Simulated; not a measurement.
# Mo2Co6, RPBE with spin-orbit coupling: a self-consistent calculation at fixed positions

Program: an electronic-structure code (development build), plane waves with its own PAW datasets. The cell is strained, with displaced atoms. It was generated, and needn't be a real material.

## Input

Lengths are in Å, energies in eV and positions fractional. Keys for the starting density, mixing and convergence are left out.

```yaml
crystal:
  lattice:
    - [5.194264, -0.030859, 0.036316]
    - [-2.623857, 4.374515, -0.005263]
    - [0.029144, 0.01195, 4.155823]
  atoms:
    - { symbol: Mo, position: [0.349005, 0.704827, 0.278611], spin: 2, spin_axis: [0.00701, 0.00288, 0.99997] }
    - { symbol: Mo, position: [0.657057, 0.311279, 0.816298], spin: 2, spin_axis: [0.00701, 0.00288, 0.99997] }
    - { symbol: Co, position: [0.84449, 0.66101, 0.197671], spin: 3, spin_axis: [0.00701, 0.00288, 0.99997] }
    - { symbol: Co, position: [0.205114, 0.906149, 0.752964], spin: 3, spin_axis: [0.00701, 0.00288, 0.99997] }
    - { symbol: Co, position: [0.340204, 0.175359, 0.244266], spin: 3, spin_axis: [0.00701, 0.00288, 0.99997] }
    - { symbol: Co, position: [0.160795, 0.333471, 0.761394], spin: 3, spin_axis: [0.00701, 0.00288, 0.99997] }
    - { symbol: Co, position: [0.807676, 0.13565, 0.2752], spin: 3, spin_axis: [0.00701, 0.00288, 0.99997] }
    - { symbol: Co, position: [0.725611, 0.855428, 0.783571], spin: 3, spin_axis: [0.00701, 0.00288, 0.99997] }
kpoints:
  mp_grid: { grid: [4, 4, 4], shift: [0.0, 0.0, 0.5] }
magnetization:
  noncollinear: true
  spin_orbit: true
scf:
  occupations: { method: fermi_dirac, width: 0.013 }
hamiltonian:
  pseudopotentials: { kind: paw_fr }
  xc: rpbe
basis:
  ecutwfc: 420
```

## Result

- Free energy: -40714.1572 eV per cell, -5089.2696 eV per atom (its zero depends on the PAW datasets)
- Energy extrapolated to zero smearing: -40714.1555 eV per cell
- Valence electrons: 130
- k-points at the start of the run: 64
- Spin: spinor wavefunctions
- Total spin moment of the cell: about (-1.1, -0.6, 1.2) μB

Electrons near each atom are the smooth valence density's integral over a sphere (radii in Å: Mo 1.40, Co 1.39). The spheres may overlap, only waves up to 11 Å⁻¹ are summed, and the values aren't ionic charges. The spin moments are the program's own, under a smooth weight round each atom that overlaps its neighbours', so an atom can show some of a neighbour's spin and they needn't add up to the total.

| Atom | Electrons | Spin moment (x, y, z), μB |
|---|---|---|
| Mo 1 | 12.93 | 0.10, 0.06, -0.11 |
| Mo 2 | 13.25 | 0.08, 0.05, -0.09 |
| Co 3 | 17.31 | -0.17, -0.10, 0.20 |
| Co 4 | 17.38 | -0.19, -0.11, 0.22 |
| Co 5 | 17.37 | -0.23, -0.12, 0.25 |
| Co 6 | 17.08 | -0.29, -0.17, 0.33 |
| Co 7 | 17.33 | -0.12, -0.07, 0.14 |
| Co 8 | 17.22 | -0.33, -0.19, 0.38 |

Long-wave Fourier components of the smooth valence density, as its integral over the cell times exp(-iG·r), in electrons:

| h k l | d, Å | Re | Im |
|---|---|---|---|
| 1 -1 0 | 4.486 | 6.60 | -3.82 |
| 1 0 0 | 4.438 | 3.29 | 1.72 |
| 0 1 0 | 4.359 | 15.5 | -4.31 |
| 0 0 1 | 4.155 | 9.53 | -0.09 |
| 1 -1 1 | 3.062 | -2.98 | -1.32 |
| 1 0 1 | 3.056 | 10.0 | 11.2 |
| 1 -1 -1 | 3.035 | 11.2 | -13.0 |
| 0 1 1 | 3.017 | -5.21 | 5.43 |
| 1 0 -1 | 3.011 | -8.97 | 2.01 |
| 0 1 -1 | 2.999 | -0.16 | -1.93 |
| 2 -1 0 | 2.597 | -8.32 | 4.80 |
| 1 -2 0 | 2.549 | -8.01 | -2.69 |
| 1 1 0 | 2.523 | -12.7 | 2.45 |
| 2 -2 0 | 2.243 | -36.1 | -0.68 |

This state isn't known to be the ground state.
